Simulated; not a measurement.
# Ti2TbGe2, a composed functional: a self-consistent calculation at fixed positions

Program: an electronic-structure code (development build), plane waves with its own PAW datasets. The cell is a known structure type with other elements put in, at an estimated volume. It was generated, and needn't be a real material.

## Input

Lengths are in Å, energies in eV and positions fractional. Keys for the starting density, mixing and convergence are left out.

```yaml
crystal:
  lattice:
    - [0.0, 4.14662854, 0.0]
    - [4.14662854, 0.0, 0.0]
    - [2.07331377, 2.07331377, -4.99732553]
  atoms:
    - { symbol: Ti, position: [0.75, 0.25, 0.5] }
    - { symbol: Ti, position: [0.25, 0.75, 0.5] }
    - { symbol: Tb, position: [0.0, 0.0, 0.0] }
    - { symbol: Ge, position: [0.372, 0.372, 0.256] }
    - { symbol: Ge, position: [0.628, 0.628, 0.744] }
kpoints:
  mp_grid: { grid: [5, 5, 4], shift: [0.5, 0.5, 0.5] }
magnetization:
  spin_polarized: false
scf:
  occupations: { method: fermi_dirac }
  lower_state_search: "off"
hamiltonian:
  pseudopotentials: { kind: paw }
  xc: { exchange: slater, correlation: lyp }
basis:
  ecutwfc: 420
```

## Result

- Free energy: -22864.4270 eV per cell, -4572.8854 eV per atom (its zero depends on the PAW datasets)
- Energy extrapolated to zero smearing: -22863.9842 eV per cell
- Valence electrons: 71
- k-points at the start of the run: 30
- Spin: not polarised

Electrons near each atom are the smooth valence density's integral over a sphere (radii in Å: Ti 1.40, Tb 1.40, Ge 1.40). The spheres may overlap, only waves up to 11 Å⁻¹ are summed, and the values aren't ionic charges.

| Atom | Electrons |
|---|---|
| Ti 1 | 11.40 |
| Ti 2 | 11.40 |
| Tb 3 | 16.97 |
| Ge 4 | 13.58 |
| Ge 5 | 13.58 |

Long-wave Fourier components of the smooth valence density, as its integral over the cell times exp(-iG·r), in electrons:

| h k l | d, Å | Re | Im |
|---|---|---|---|
| 0 0 1 | 4.997 | -5.18 | 0.00 |
| 0 1 1 | 3.830 | -1.57 | 0.00 |
| 1 0 1 | 3.830 | -1.57 | 0.00 |
| 0 1 0 | 3.830 | -1.57 | 0.00 |
| 1 0 0 | 3.830 | -1.57 | 0.00 |
| 1 1 1 | 2.932 | 16.3 | 0.00 |
| 1 -1 0 | 2.932 | 16.3 | 0.00 |
| 0 1 2 | 2.597 | 23.6 | 0.00 |
| 1 0 2 | 2.597 | 23.6 | 0.00 |
| 0 1 -1 | 2.597 | 23.6 | 0.00 |
| 1 0 -1 | 2.597 | 23.6 | 0.00 |
| 1 -1 1 | 2.529 | 21.8 | 0.00 |
| 1 -1 -1 | 2.529 | 21.8 | 0.00 |
| 1 1 0 | 2.529 | 21.8 | 0.00 |

This state isn't known to be the ground state.
